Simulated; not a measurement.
# PtRb2Cl5, a composed functional: a self-consistent calculation at fixed positions

Program: an electronic-structure code (development build), plane waves with its own PAW datasets. The cell is a crystal's, with a point defect. It was generated, and needn't be a real material.

## Input

Lengths are in Å, energies in eV and positions fractional. Keys for the starting density, mixing and convergence are left out.

```yaml
crystal:
  lattice:
    - [0.354237, 5.018636, 4.965019]
    - [5.346539, 0.073956, 5.2453]
    - [5.237908, 5.190286, 0.182587]
  atoms:
    - { symbol: Pt, position: [0.997263, 0.99657, 0.005986] }
    - { symbol: Rb, position: [0.253435, 0.254587, 0.252242] }
    - { symbol: Rb, position: [0.735806, 0.757121, 0.749767] }
    - { symbol: Cl, position: [0.771652, 0.243198, 0.225588] }
    - { symbol: Cl, position: [0.241315, 0.760344, 0.765766] }
    - { symbol: Cl, position: [0.761282, 0.242325, 0.765651] }
    - { symbol: Cl, position: [0.238899, 0.226698, 0.76823] }
    - { symbol: Cl, position: [0.771729, 0.757684, 0.229957] }
kpoints:
  mp_grid: { grid: [3, 3, 3], shift: [0.5, 0.5, 0.5] }
magnetization:
  spin_polarized: false
scf:
  occupations: { method: fermi_dirac }
  lower_state_search: "off"
hamiltonian:
  pseudopotentials: { kind: paw }
  xc: { exchange: r2scan, correlation: pbe }
basis:
  ecutwfc: 500
```

## Result

- Free energy: -24519.3627 eV per cell, -3064.9203 eV per atom (its zero depends on the PAW datasets)
- Energy extrapolated to zero smearing: -24519.2992 eV per cell
- Valence electrons: 71
- k-points at the start of the run: 14
- Spin: not polarised

Electrons near each atom are the smooth valence density's integral over a sphere (radii in Å: Pt 1.40, Rb 1.40, Cl 1.28). The spheres may overlap, only waves up to 11 Å⁻¹ are summed, and the values aren't ionic charges.

| Atom | Electrons |
|---|---|
| Pt 1 | 16.88 |
| Rb 2 | 7.45 |
| Rb 3 | 7.45 |
| Cl 4 | 6.23 |
| Cl 5 | 6.22 |
| Cl 6 | 6.22 |
| Cl 7 | 6.25 |
| Cl 8 | 6.26 |

Long-wave Fourier components of the smooth valence density, as its integral over the cell times exp(-iG·r), in electrons:

| h k l | d, Å | Re | Im |
|---|---|---|---|
| 1 1 1 | 6.077 | 19.1 | 6.07 |
| 0 1 0 | 5.965 | 17.7 | -5.69 |
| 0 0 1 | 5.793 | 18.7 | 5.44 |
| 1 0 0 | 5.537 | 17.1 | 6.00 |
| 0 1 1 | 5.094 | 7.33 | 0.48 |
| 1 0 1 | 5.062 | 18.5 | -0.22 |
| 1 1 0 | 4.997 | 7.34 | -0.26 |
| 1 2 1 | 3.744 | 9.76 | -0.84 |
| 1 1 2 | 3.683 | 18.7 | 0.57 |
| 0 1 -1 | 3.597 | 18.3 | -0.91 |
| 2 1 1 | 3.517 | 17.9 | 0.84 |
| 1 -1 0 | 3.505 | 17.8 | 0.70 |
| 1 0 -1 | 3.414 | 9.54 | 2.02 |
| 1 2 2 | 3.184 | 9.92 | 3.62 |

This state isn't known to be the ground state.
